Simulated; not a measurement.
# O4Zr2, r2SCAN0: a self-consistent calculation at fixed positions

Program: an electronic-structure code (development build), plane waves with its own PAW datasets. The cell is strained, with displaced atoms. It was generated, and needn't be a real material.

## Input

Lengths are in Å, energies in eV and positions fractional. Keys for the starting density, mixing and convergence are left out.

```yaml
crystal:
  lattice:
    - [3.5810083, -0.00846508, 0.02541165]
    - [-0.00846508, 3.583196, -0.07667119]
    - [0.03666264, -0.11061728, 5.19729553]
  atoms:
    - { symbol: O, position: [0.00917861, 0.4742362, 0.03501707] }
    - { symbol: O, position: [0.00115159, 0.52069074, 0.55871648] }
    - { symbol: O, position: [0.49410961, 0.00224991, 0.42725865] }
    - { symbol: O, position: [0.4868933, 0.00704768, 0.94901445] }
    - { symbol: Zr, position: [0.99496128, 0.934065, 0.01373505] }
    - { symbol: Zr, position: [0.48481958, 0.50146839, 0.51532901] }
kpoints:
  mp_grid: { grid: [3, 3, 2], shift: [0, 0, 0] }
magnetization:
  spin_polarized: false
scf:
  occupations: { method: cold, width: 0.1609 }
hamiltonian:
  pseudopotentials: { kind: paw }
  xc: r2scan0
basis:
  ecutwfc: 500
```

## Result

The hybrid ran on the mesh above. Its free energy and density were then corrected to a 5×5×4 mesh, by adding the change that an r2SCAN run showed between the two meshes.

- Free energy: -10664.0973 eV per cell, -1777.3495 eV per atom (its zero depends on the PAW datasets)
- Valence electrons: 48
- k-points at the start of the run: 10
- Spin: not polarised

Electrons near each atom are the smooth valence density's integral over a sphere (radii in Å: O 0.95, Zr 1.40). The spheres may overlap, only waves up to 11 Å⁻¹ are summed, and the values aren't ionic charges.

| Atom | Electrons |
|---|---|
| O 1 | 6.17 |
| O 2 | 6.11 |
| O 3 | 6.02 |
| O 4 | 6.04 |
| Zr 5 | 12.06 |
| Zr 6 | 11.76 |

Long-wave Fourier components of the smooth valence density, as its integral over the cell times exp(-iG·r), in electrons:

| h k l | d, Å | Re | Im |
|---|---|---|---|
| 0 0 1 | 5.193 | 0.59 | 0.19 |
| 0 1 0 | 3.581 | -0.47 | 2.44 |
| 1 0 0 | 3.581 | 0.07 | -1.38 |
| 0 1 -1 | 3.009 | 11.5 | 3.18 |
| 1 0 1 | 2.967 | 11.6 | 0.46 |
| 1 0 -1 | 2.929 | 11.3 | 0.15 |
| 0 1 1 | 2.891 | 10.7 | -1.34 |
| 0 0 2 | 2.597 | 22.9 | -0.66 |
| 1 -1 0 | 2.537 | -7.09 | -1.62 |
| 1 1 0 | 2.527 | -7.27 | 2.35 |
| 1 -1 1 | 2.317 | -0.33 | -1.05 |
| 1 1 -1 | 2.290 | -0.62 | 0.48 |
| 1 1 1 | 2.254 | -0.84 | 0.52 |
| 1 -1 -1 | 2.245 | -0.72 | -0.98 |

This state isn't known to be the ground state.
